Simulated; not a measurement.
# Fe2In4S8, a composed functional: a self-consistent calculation at fixed positions

Program: an electronic-structure code (development build), plane waves with its own PAW datasets. The cell is strained, with displaced atoms. It was generated, and needn't be a real material.

## Input

Lengths are in Å, energies in eV and positions fractional. Keys for the starting density, mixing and convergence are left out.

```yaml
crystal:
  lattice:
    - [-0.047765, 5.210247, 5.230138]
    - [5.133786, -0.030129, 5.212502]
    - [5.110664, 5.16949, -0.007007]
  atoms:
    - { symbol: Fe, position: [0.045019, 0.998408, 0.980614] }
    - { symbol: Fe, position: [0.248704, 0.244195, 0.201357] }
    - { symbol: In, position: [0.604972, 0.62132, 0.653172] }
    - { symbol: In, position: [0.137559, 0.620825, 0.627381] }
    - { symbol: In, position: [0.617802, 0.611225, 0.135512] }
    - { symbol: In, position: [0.624713, 0.12079, 0.603294] }
    - { symbol: S, position: [0.369886, 0.398349, 0.418782] }
    - { symbol: S, position: [0.461097, 0.878399, 0.825728] }
    - { symbol: S, position: [0.363518, 0.384874, 0.870994] }
    - { symbol: S, position: [0.875639, 0.395962, 0.859882] }
    - { symbol: S, position: [0.839138, 0.368524, 0.386079] }
    - { symbol: S, position: [0.820838, 0.873902, 0.891502] }
    - { symbol: S, position: [0.402703, 0.835456, 0.367592] }
    - { symbol: S, position: [0.859552, 0.911826, 0.367786] }
kpoints:
  mp_grid: { grid: [3, 3, 3], shift: [0.0, 0.0, 0.0] }
magnetization:
  spin_polarized: false
scf:
  occupations: { method: methfessel_paxton, width: 0.1278 }
  lower_state_search: "off"
hamiltonian:
  pseudopotentials: { kind: paw }
  xc: { exchange: pbe, correlation: lyp }
basis:
  ecutwfc: 420
```

## Result

- Free energy: -38560.6693 eV per cell, -2754.3335 eV per atom (its zero depends on the PAW datasets)
- Energy extrapolated to zero smearing: -38560.6702 eV per cell
- Valence electrons: 132
- k-points at the start of the run: 14
- Spin: not polarised

Electrons near each atom are the smooth valence density's integral over a sphere (radii in Å: Fe 1.40, In 1.40, S 1.32). The spheres may overlap, only waves up to 11 Å⁻¹ are summed, and the values aren't ionic charges.

| Atom | Electrons |
|---|---|
| Fe 1 | 15.25 |
| Fe 2 | 15.61 |
| In 3 | 11.69 |
| In 4 | 11.76 |
| In 5 | 11.84 |
| In 6 | 12.12 |
| S 7 | 5.67 |
| S 8 | 5.79 |
| S 9 | 5.73 |
| S 10 | 5.45 |
| S 11 | 5.47 |
| S 12 | 5.40 |
| S 13 | 5.51 |
| S 14 | 5.46 |

Long-wave Fourier components of the smooth valence density, as its integral over the cell times exp(-iG·r), in electrons:

| h k l | d, Å | Re | Im |
|---|---|---|---|
| 1 0 0 | 6.036 | -7.36 | -0.34 |
| 0 1 0 | 6.009 | -2.48 | 1.21 |
| 0 0 1 | 5.973 | 1.24 | 5.02 |
| 1 1 1 | 5.962 | -9.46 | -9.87 |
| 1 1 0 | 5.225 | 0.66 | -3.58 |
| 1 0 1 | 5.205 | 3.57 | -6.55 |
| 0 1 1 | 5.146 | -1.38 | -3.26 |
| 2 1 1 | 3.691 | 25.2 | 2.46 |
| 1 -1 0 | 3.684 | 25.0 | 3.24 |
| 0 1 -1 | 3.684 | 24.7 | -1.65 |
| 1 0 -1 | 3.675 | 23.9 | -4.87 |
| 1 2 1 | 3.658 | 24.5 | 1.21 |
| 1 1 2 | 3.634 | 22.8 | 14.0 |
| 2 1 0 | 3.155 | 21.4 | 18.1 |

This state isn't known to be the ground state.
